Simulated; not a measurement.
# Mn2Ti4, HSE06: a self-consistent calculation at fixed positions

Program: an electronic-structure code (development build), plane waves with its own PAW datasets. The cell is a known structure type with other elements put in, at an estimated volume. It was generated, and needn't be a real material.

## Input

Lengths are in Å, energies in eV and positions fractional. Keys for the starting density, mixing and convergence are left out.

```yaml
crystal:
  lattice:
    - [0.0, 0.0, 4.74990112]
    - [2.9094787, -2.9094787, 2.37495056]
    - [2.9094787, 2.9094787, -2.37495056]
  atoms:
    - { symbol: Mn, position: [0.25, 0.0, 0.0], spin: 4.5 }
    - { symbol: Mn, position: [0.75, 0.0, 0.0], spin: 4.5 }
    - { symbol: Ti, position: [0.659, 0.5, 0.818], spin: 1.0 }
    - { symbol: Ti, position: [0.159, 0.182, 0.5], spin: 1.0 }
    - { symbol: Ti, position: [0.341, 0.5, 0.182], spin: 1.0 }
    - { symbol: Ti, position: [0.841, 0.818, 0.5], spin: 1.0 }
kpoints:
  mp_grid: { grid: [5, 5, 5], shift: [0, 0, 0] }
magnetization:
  spin_polarized: true
scf:
  occupations: { method: methfessel_paxton, width: 0.0538 }
hamiltonian:
  pseudopotentials: { kind: paw }
  xc: hse06
basis:
  ecutwfc: 420
```

## Result

- Free energy: -17788.8839 eV per cell, -2964.8140 eV per atom (its zero depends on the PAW datasets)
- Energy extrapolated to zero smearing: -17788.8841 eV per cell
- Valence electrons: 78
- k-points at the start of the run: 18
- Spin: collinear
- Total spin moment of the cell: about -1.2 μB

Electrons near each atom are the smooth valence density's integral over a sphere (radii in Å: Mn 1.40, Ti 1.40). The spheres may overlap, only waves up to 11 Å⁻¹ are summed, and the values aren't ionic charges. The spin moments are the program's own, from other spheres that don't overlap.

| Atom | Electrons | Spin moment, μB |
|---|---|---|
| Mn 1 | 15.40 | 2.47 |
| Mn 2 | 15.40 | 2.47 |
| Ti 3 | 11.29 | -1.01 |
| Ti 4 | 11.29 | -1.01 |
| Ti 5 | 11.29 | -1.01 |
| Ti 6 | 11.29 | -1.01 |

Long-wave Fourier components of the smooth valence density, as its integral over the cell times exp(-iG·r), in electrons:

| h k l | d, Å | Re | Im |
|---|---|---|---|
| 0 0 1 | 4.115 | 13.9 | 0.00 |
| 0 1 0 | 4.115 | 13.9 | 0.00 |
| 0 1 1 | 2.909 | 8.78 | 0.00 |
| 0 1 -1 | 2.909 | 8.78 | 0.00 |
| 2 1 -1 | 2.375 | 5.87 | 0.00 |
| 1 0 1 | 2.282 | -17.2 | 0.00 |
| 1 0 -2 | 2.282 | 17.2 | 0.00 |
| 1 1 1 | 2.282 | 17.2 | 0.00 |
| 1 1 -2 | 2.282 | -17.2 | 0.00 |
| 1 2 0 | 2.282 | -17.2 | 0.00 |
| 1 2 -1 | 2.282 | 17.2 | 0.00 |
| 1 -1 0 | 2.282 | 17.2 | 0.00 |
| 1 -1 -1 | 2.282 | -17.2 | 0.00 |
| 0 0 2 | 2.057 | 18.8 | 0.00 |

This state isn't known to be the ground state.
